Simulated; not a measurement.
# PdMn3N, a composed functional: a self-consistent calculation at fixed positions

Program: an electronic-structure code (development build), plane waves with its own PAW datasets. The cell is strained, with displaced atoms. It was generated, and needn't be a real material.

## Input

Lengths are in Å, energies in eV and positions fractional. Keys for the starting density, mixing and convergence are left out.

```yaml
crystal:
  lattice:
    - [3.955261, 0.004475, -0.019919]
    - [0.004475, 3.911506, 0.05707]
    - [-0.019919, 0.05707, 4.001392]
  atoms:
    - { symbol: Pd, position: [0.964778, 0.005954, 0.982106], spin: 1.0 }
    - { symbol: Mn, position: [0.987133, 0.555907, 0.497712], spin: 4.5 }
    - { symbol: Mn, position: [0.512241, 0.977047, 0.492063], spin: 4.5 }
    - { symbol: Mn, position: [0.477114, 0.469042, 0.992498], spin: 4.5 }
    - { symbol: "N", position: [0.498011, 0.506545, 0.532117] }
kpoints:
  mp_grid: { grid: [3, 3, 3], shift: [0, 0, 0] }
magnetization:
  spin_polarized: true
scf:
  occupations: { method: fermi_dirac }
hamiltonian:
  pseudopotentials: { kind: paw }
  xc:
    exchange: pbe
    correlation: pbe
    exx: { coeff: 0.192, omega: 0.289 }
basis:
  ecutwfc: 420
```

## Result

The hybrid ran on the mesh above. Its free energy and density were then corrected to a 5×5×5 mesh, by adding the change that a PBE run showed between the two meshes.

- Free energy: -19054.5623 eV per cell, -3810.9125 eV per atom (its zero depends on the PAW datasets)
- Valence electrons: 68
- k-points at the start of the run: 14
- Spin: collinear
- Total spin moment of the cell: about 3.9 μB

Electrons near each atom are the smooth valence density's integral over a sphere (radii in Å: Pd 1.40, Mn 1.40, N 1.02). The spheres may overlap, only waves up to 11 Å⁻¹ are summed, and the values aren't ionic charges. The spin moments are the program's own, from other spheres that don't overlap.

| Atom | Electrons | Spin moment, μB |
|---|---|---|
| Pd 1 | 17.50 | 0.09 |
| Mn 2 | 14.74 | 3.38 |
| Mn 3 | 14.89 | -3.17 |
| Mn 4 | 14.76 | 3.26 |
| N 5 | 5.24 | -0.04 |

Long-wave Fourier components of the smooth valence density, as its integral over the cell times exp(-iG·r), in electrons:

| h k l | d, Å | Re | Im |
|---|---|---|---|
| 0 0 1 | 4.000 | -1.92 | 2.19 |
| 1 0 0 | 3.955 | -2.13 | 3.21 |
| 0 1 0 | 3.910 | -1.12 | 3.16 |
| 0 1 1 | 2.837 | 4.18 | -7.63 |
| 1 0 -1 | 2.827 | 4.22 | -0.97 |
| 1 0 1 | 2.798 | 3.88 | -0.12 |
| 1 1 0 | 2.784 | 3.91 | 7.16 |
| 1 -1 0 | 2.777 | 5.04 | 0.51 |
| 0 1 -1 | 2.757 | 3.55 | -6.98 |
| 1 -1 -1 | 2.311 | 30.9 | 0.97 |
| 1 1 1 | 2.300 | 30.6 | 5.27 |
| 1 1 -1 | 2.271 | 30.9 | 0.39 |
| 1 -1 1 | 2.252 | 29.8 | 5.70 |
| 0 0 2 | 2.000 | 31.7 | 2.49 |

This state isn't known to be the ground state.
